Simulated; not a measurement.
# Cd8Dy2Ni2, a composed functional: a self-consistent calculation at fixed positions

Program: an electronic-structure code (development build), plane waves with its own PAW datasets. The cell is a known structure type with other elements put in, at an estimated volume. It was generated, and needn't be a real material.

## Input

Lengths are in Å, energies in eV and positions fractional. Keys for the starting density, mixing and convergence are left out.

```yaml
crystal:
  lattice:
    - [4.34581, 0.0, 0.0]
    - [2.172905, -8.20447, 0.0]
    - [0.0, 0.0, -7.191634]
  atoms:
    - { symbol: Cd, position: [0.5, 0.0, 0.0] }
    - { symbol: Cd, position: [0.5, 0.0, 0.5] }
    - { symbol: Cd, position: [0.92806, 0.14388, 0.75] }
    - { symbol: Cd, position: [0.07194, 0.85612, 0.25] }
    - { symbol: Dy, position: [0.12458, 0.75084, 0.75] }
    - { symbol: Dy, position: [0.87542, 0.24916, 0.25] }
    - { symbol: Cd, position: [0.31304, 0.37392, 0.95156] }
    - { symbol: Cd, position: [0.68696, 0.62608, 0.45156] }
    - { symbol: Cd, position: [0.68696, 0.62608, 0.04844] }
    - { symbol: Cd, position: [0.31304, 0.37392, 0.54844] }
    - { symbol: Ni, position: [0.77398, 0.45204, 0.75] }
    - { symbol: Ni, position: [0.22602, 0.54796, 0.25] }
kpoints:
  mp_grid: { grid: [4, 3, 3], shift: [0.5, 0.0, 0.0] }
magnetization:
  spin_polarized: false
scf:
  occupations: { method: fermi_dirac, width: 0.1052 }
  lower_state_search: "off"
hamiltonian:
  pseudopotentials: { kind: paw }
  xc: { exchange: { pbe: 0.74, rpw86: 0.26 }, correlation: pbe }
basis:
  ecutwfc: 420
```

## Result

- Free energy: -99067.1534 eV per cell, -8255.5961 eV per atom (its zero depends on the PAW datasets)
- Energy extrapolated to zero smearing: -99066.2153 eV per cell
- Valence electrons: 236
- k-points at the start of the run: 12
- Spin: not polarised

Electrons near each atom are the smooth valence density's integral over a sphere (radii in Å: Cd 1.40, Dy 1.40, Ni 1.38). The spheres may overlap, only waves up to 11 Å⁻¹ are summed, and the values aren't ionic charges.

| Atom | Electrons |
|---|---|
| Cd 1 | 18.75 |
| Cd 2 | 18.75 |
| Cd 3 | 18.81 |
| Cd 4 | 18.81 |
| Dy 5 | 17.83 |
| Dy 6 | 17.83 |
| Cd 7 | 18.91 |
| Cd 8 | 18.91 |
| Cd 9 | 18.91 |
| Cd 10 | 18.91 |
| Ni 11 | 17.66 |
| Ni 12 | 17.66 |

Long-wave Fourier components of the smooth valence density, as its integral over the cell times exp(-iG·r), in electrons:

| h k l | d, Å | Re | Im |
|---|---|---|---|
| 0 1 0 | 8.204 | -24.8 | 0.00 |
| 0 1 1 | 5.408 | 18.3 | 0.00 |
| 0 1 -1 | 5.408 | -18.3 | 0.00 |
| 1 0 0 | 4.201 | -1.70 | 0.00 |
| 1 1 0 | 4.201 | -1.70 | 0.00 |
| 0 2 0 | 4.102 | 18.6 | 0.00 |
| 1 0 1 | 3.627 | -5.73 | 0.00 |
| 1 0 -1 | 3.627 | 5.73 | 0.00 |
| 1 1 1 | 3.627 | 5.74 | 0.00 |
| 1 1 -1 | 3.627 | -5.74 | 0.00 |
| 0 0 2 | 3.596 | -8.71 | 0.00 |
| 0 2 1 | 3.563 | -5.80 | 0.00 |
| 0 2 -1 | 3.563 | 5.80 | 0.00 |
| 1 2 0 | 3.403 | -0.69 | 0.00 |

This state isn't known to be the ground state.
